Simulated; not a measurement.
# ReSc3C4, PBE: a self-consistent calculation at fixed positions

Program: an electronic-structure code (development build), plane waves with its own PAW datasets. The cell is a known structure type with other elements put in, then strained and with its atoms displaced. It was generated, and needn't be a real material.

## Input

Lengths are in Å, energies in eV and positions fractional. Keys for the starting density, mixing and convergence are left out.

```yaml
crystal:
  lattice:
    - [-0.084165, 4.350272, 0.050382]
    - [3.486752, -0.06534, 0.028346]
    - [1.65123, 2.073385, -6.110984]
  atoms:
    - { symbol: Re, position: [0.03507, 0.501584, 0.00713] }
    - { symbol: Sc, position: [0.500391, 0.998536, 0.990438] }
    - { symbol: Sc, position: [0.840915, 0.811881, 0.381256] }
    - { symbol: Sc, position: [0.187396, 0.138698, 0.645132] }
    - { symbol: C, position: [0.452778, 0.611906, 0.763932] }
    - { symbol: C, position: [0.788088, 0.618229, 0.743756] }
    - { symbol: C, position: [0.557827, 0.382128, 0.25124] }
    - { symbol: C, position: [0.234371, 0.354589, 0.236259] }
kpoints:
  mp_grid: { grid: [4, 5, 3], shift: [0.5, 0.5, 0.0] }
magnetization:
  spin_polarized: false
scf:
  occupations: { method: fermi_dirac }
  lower_state_search: "off"
hamiltonian:
  pseudopotentials: { kind: paw }
  xc: pbe
basis:
  ecutwfc: 420
```

## Result

- Free energy: -18281.3581 eV per cell, -2285.1698 eV per atom (its zero depends on the PAW datasets)
- Energy extrapolated to zero smearing: -18281.3056 eV per cell
- Valence electrons: 64
- k-points at the start of the run: 30
- Spin: not polarised

Electrons near each atom are the smooth valence density's integral over a sphere (radii in Å: Re 1.40, Sc 1.40, C 1.06). The spheres may overlap, only waves up to 11 Å⁻¹ are summed, and the values aren't ionic charges.

| Atom | Electrons |
|---|---|
| Re 1 | 14.34 |
| Sc 2 | 10.16 |
| Sc 3 | 9.84 |
| Sc 4 | 9.88 |
| C 5 | 4.33 |
| C 6 | 4.17 |
| C 7 | 4.10 |
| C 8 | 4.30 |

Long-wave Fourier components of the smooth valence density, as its integral over the cell times exp(-iG·r), in electrons:

| h k l | d, Å | Re | Im |
|---|---|---|---|
| 0 0 1 | 6.149 | 10.0 | 1.05 |
| 1 0 0 | 4.129 | 5.27 | -2.88 |
| 1 0 1 | 4.069 | 3.60 | -4.29 |
| 0 1 0 | 3.368 | -2.58 | 0.93 |
| 0 1 1 | 3.338 | -5.85 | 0.79 |
| 0 0 2 | 3.074 | 4.24 | 0.06 |
| 1 0 -1 | 3.018 | -7.74 | -1.74 |
| 1 0 2 | 2.948 | -6.39 | -1.02 |
| 1 -1 0 | 2.771 | 3.02 | -1.72 |
| 0 1 -1 | 2.677 | -6.59 | -2.96 |
| 1 1 1 | 2.669 | 2.49 | 1.50 |
| 0 1 2 | 2.633 | -6.02 | 1.86 |
| 1 -1 -1 | 2.528 | -19.2 | 3.43 |
| 1 -1 1 | 2.525 | -18.5 | 3.69 |

This state isn't known to be the ground state.
